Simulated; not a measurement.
# Rb2S6Pb, a composed functional: a self-consistent calculation at fixed positions

Program: an electronic-structure code (development build), plane waves with its own PAW datasets. The cell is a known structure type with other elements put in, at an estimated volume. It was generated, and needn't be a real material.

## Input

Lengths are in Å, energies in eV and positions fractional. Keys for the starting density, mixing and convergence are left out.

```yaml
crystal:
  lattice:
    - [0.0, 4.929496, 4.929496]
    - [4.929496, 0.0, 4.929496]
    - [4.929496, 4.929496, 0.0]
  atoms:
    - { symbol: Rb, position: [0.25, 0.25, 0.25] }
    - { symbol: Rb, position: [0.75, 0.75, 0.75] }
    - { symbol: S, position: [0.76, 0.24, 0.24] }
    - { symbol: S, position: [0.24, 0.76, 0.24] }
    - { symbol: S, position: [0.24, 0.76, 0.76] }
    - { symbol: S, position: [0.76, 0.24, 0.76] }
    - { symbol: S, position: [0.24, 0.24, 0.76] }
    - { symbol: S, position: [0.76, 0.76, 0.24] }
    - { symbol: Pb, position: [0.0, 0.0, 0.0] }
kpoints:
  mp_grid: { grid: [3, 3, 3], shift: [0.0, 0.0, 0.0] }
magnetization:
  spin_polarized: false
scf:
  occupations: { method: fermi_dirac, width: 0.0241 }
  lower_state_search: "off"
hamiltonian:
  pseudopotentials: { kind: paw }
  xc: { exchange: r2scan, correlation: pbe }
basis:
  ecutwfc: 500
```

## Result

- Free energy: -23906.4037 eV per cell, -2656.2671 eV per atom (its zero depends on the PAW datasets)
- Energy extrapolated to zero smearing: -23906.3826 eV per cell
- Valence electrons: 68
- k-points at the start of the run: 4
- Spin: not polarised

Electrons near each atom are the smooth valence density's integral over a sphere (radii in Å: Rb 1.40, S 1.32, Pb 1.40). The spheres may overlap, only waves up to 11 Å⁻¹ are summed, and the values aren't ionic charges.

| Atom | Electrons |
|---|---|
| Rb 1 | 7.48 |
| Rb 2 | 7.48 |
| S 3 | 5.16 |
| S 4 | 5.16 |
| S 5 | 5.16 |
| S 6 | 5.16 |
| S 7 | 5.16 |
| S 8 | 5.16 |
| Pb 9 | 12.61 |

Long-wave Fourier components of the smooth valence density, as its integral over the cell times exp(-iG·r), in electrons:

| h k l | d, Å | Re | Im |
|---|---|---|---|
| 0 0 1 | 5.692 | 13.1 | 0.00 |
| 0 1 0 | 5.692 | 13.1 | 0.00 |
| 1 0 0 | 5.692 | 13.1 | 0.00 |
| 1 1 1 | 5.692 | 13.1 | 0.00 |
| 0 1 1 | 4.929 | 6.56 | 0.00 |
| 1 0 1 | 4.929 | 6.56 | 0.00 |
| 1 1 0 | 4.929 | 6.56 | 0.00 |
| 0 1 -1 | 3.486 | 11.9 | 0.00 |
| 1 0 -1 | 3.486 | 11.9 | 0.00 |
| 1 1 2 | 3.486 | 11.9 | 0.00 |
| 1 2 1 | 3.486 | 11.9 | 0.00 |
| 1 -1 0 | 3.486 | 11.9 | 0.00 |
| 2 1 1 | 3.486 | 11.9 | 0.00 |
| 0 1 2 | 2.973 | 7.04 | 0.00 |

This state isn't known to be the ground state.
